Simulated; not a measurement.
# CsClO4, PBE: a self-consistent calculation at fixed positions

Program: an electronic-structure code (development build), plane waves with its own PAW datasets. The cell matches entry 1010572 of the Crystallography Open Database, at 0.974 times its volume per atom.

## Input

Lengths are in Å, energies in eV and positions fractional. Keys for the starting density, mixing and convergence are left out.

```yaml
crystal:
  lattice:
    - [0.0, 3.945177, 3.945177]
    - [3.945177, 0.0, 3.945177]
    - [3.945177, 3.945177, 0.0]
  atoms:
    - { symbol: Cs, position: [0.5, 0.5, 0.5] }
    - { symbol: Cl, position: [0.0, 0.0, 0.0] }
    - { symbol: O, position: [0.127, 0.127, 0.127] }
    - { symbol: O, position: [0.619, 0.127, 0.127] }
    - { symbol: O, position: [0.127, 0.127, 0.619] }
    - { symbol: O, position: [0.127, 0.619, 0.127] }
kpoints:
  mp_grid: { grid: [4, 4, 4], shift: [0.0, 0.0, 0.0] }
magnetization:
  spin_polarized: false
scf:
  occupations: { method: fermi_dirac }
  lower_state_search: "off"
hamiltonian:
  pseudopotentials: { kind: paw }
  xc: pbe
basis:
  ecutwfc: 420
```

## Result

- Free energy: -9010.2784 eV per cell, -1501.7131 eV per atom (its zero depends on the PAW datasets)
- Energy extrapolated to zero smearing: -9010.2758 eV per cell
- Valence electrons: 40
- k-points at the start of the run: 8
- Spin: not polarised

Electrons near each atom are the smooth valence density's integral over a sphere (radii in Å: Cs 1.40, Cl 1.28, O 0.95). The spheres may overlap, only waves up to 11 Å⁻¹ are summed, and the values aren't ionic charges.

| Atom | Electrons |
|---|---|
| Cs 1 | 6.69 |
| Cl 2 | 7.09 |
| O 3 | 5.46 |
| O 4 | 5.46 |
| O 5 | 5.46 |
| O 6 | 5.46 |

Long-wave Fourier components of the smooth valence density, as its integral over the cell times exp(-iG·r), in electrons:

| h k l | d, Å | Re | Im |
|---|---|---|---|
| 0 1 0 | 4.556 | 6.49 | -7.73 |
| 1 0 0 | 4.556 | 6.49 | -7.73 |
| 1 1 1 | 4.556 | 6.49 | 7.73 |
| 0 0 1 | 4.556 | 6.49 | -7.73 |
| 0 1 1 | 3.945 | 8.40 | 0.00 |
| 1 0 1 | 3.945 | 8.40 | 0.00 |
| 1 1 0 | 3.945 | 8.40 | 0.00 |
| 1 1 2 | 2.790 | 5.05 | 0.00 |
| 1 2 1 | 2.790 | 5.05 | 0.00 |
| 1 -1 0 | 2.790 | 5.05 | 0.00 |
| 2 1 1 | 2.790 | 5.05 | 0.00 |
| 0 1 -1 | 2.790 | 5.05 | 0.00 |
| 1 0 -1 | 2.790 | 5.05 | 0.00 |
| 0 1 2 | 2.379 | -4.73 | -5.16 |

This state isn't known to be the ground state.
